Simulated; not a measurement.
# Li3Co2Sn2S8, a composed functional: a self-consistent calculation at fixed positions

Program: an electronic-structure code (development build), plane waves with its own PAW datasets. The cell is a crystal's, with a point defect. It was generated, and needn't be a real material.

## Input

Lengths are in Å, energies in eV and positions fractional. Keys for the starting density, mixing and convergence are left out.

```yaml
crystal:
  lattice:
    - [6.498384, -0.036979, 0.062535]
    - [-0.039166, 6.610721, 0.009924]
    - [0.079982, 0.011719, 8.066434]
  atoms:
    - { symbol: Li, position: [0.312008, 0.187302, 0.441258] }
    - { symbol: Li, position: [0.814469, 0.829767, 0.949322] }
    - { symbol: Li, position: [0.853109, 0.380754, 0.708822] }
    - { symbol: Co, position: [0.808061, 0.292355, 0.22941] }
    - { symbol: Co, position: [0.301915, 0.685161, 0.674908] }
    - { symbol: Sn, position: [0.332673, 0.180638, 0.942694] }
    - { symbol: Sn, position: [0.814582, 0.862089, 0.440747] }
    - { symbol: S, position: [0.429804, 0.343932, 0.192903] }
    - { symbol: S, position: [0.920113, 0.652491, 0.705809] }
    - { symbol: S, position: [0.892061, 0.153136, 0.936534] }
    - { symbol: S, position: [0.443294, 0.817319, 0.420601] }
    - { symbol: S, position: [0.417741, 0.840321, 0.932282] }
    - { symbol: S, position: [0.913247, 0.186149, 0.466308] }
    - { symbol: S, position: [0.403911, 0.351672, 0.690384] }
    - { symbol: S, position: [0.941039, 0.662767, 0.22019] }
kpoints:
  mp_grid: { grid: [3, 3, 3], shift: [0.5, 0.5, 0.5] }
magnetization:
  spin_polarized: false
scf:
  occupations: { method: fermi_dirac }
  lower_state_search: "off"
hamiltonian:
  pseudopotentials: { kind: paw }
  xc: { exchange: { rpbe: 0.29, b88: 0.71 }, correlation: pbe }
basis:
  ecutwfc: 420
```

## Result

- Free energy: -30211.0004 eV per cell, -2014.0667 eV per atom (its zero depends on the PAW datasets)
- Energy extrapolated to zero smearing: -30210.6517 eV per cell
- Valence electrons: 119
- k-points at the start of the run: 14
- Spin: not polarised

Electrons near each atom are the smooth valence density's integral over a sphere (radii in Å: Li 1.40, Co 1.39, Sn 1.40, S 1.32). The spheres may overlap, only waves up to 11 Å⁻¹ are summed, and the values aren't ionic charges.

| Atom | Electrons |
|---|---|
| Li 1 | 2.79 |
| Li 2 | 2.94 |
| Li 3 | 3.58 |
| Co 4 | 16.30 |
| Co 5 | 16.28 |
| Sn 6 | 12.33 |
| Sn 7 | 12.43 |
| S 8 | 5.25 |
| S 9 | 5.38 |
| S 10 | 5.21 |
| S 11 | 5.25 |
| S 12 | 5.28 |
| S 13 | 5.54 |
| S 14 | 5.36 |
| S 15 | 5.24 |

Long-wave Fourier components of the smooth valence density, as its integral over the cell times exp(-iG·r), in electrons:

| h k l | d, Å | Re | Im |
|---|---|---|---|
| 0 0 1 | 8.065 | -6.43 | 1.15 |
| 0 1 0 | 6.610 | 1.12 | -3.97 |
| 1 0 0 | 6.497 | 0.49 | 3.25 |
| 0 1 1 | 5.120 | -16.6 | -24.4 |
| 1 0 1 | 5.109 | 24.3 | -17.0 |
| 0 1 -1 | 5.105 | 21.1 | -17.3 |
| 1 0 -1 | 5.012 | -35.5 | 3.11 |
| 1 -1 0 | 4.661 | -8.86 | 5.45 |
| 1 1 0 | 4.607 | 8.32 | 3.17 |
| 1 -1 1 | 4.056 | -4.15 | -11.9 |
| 0 0 2 | 4.033 | -7.67 | 1.69 |
| 1 1 1 | 4.028 | -12.7 | -6.00 |
| 1 -1 -1 | 4.015 | 4.33 | -15.2 |
| 1 1 -1 | 3.973 | -3.76 | -5.86 |

This state isn't known to be the ground state.
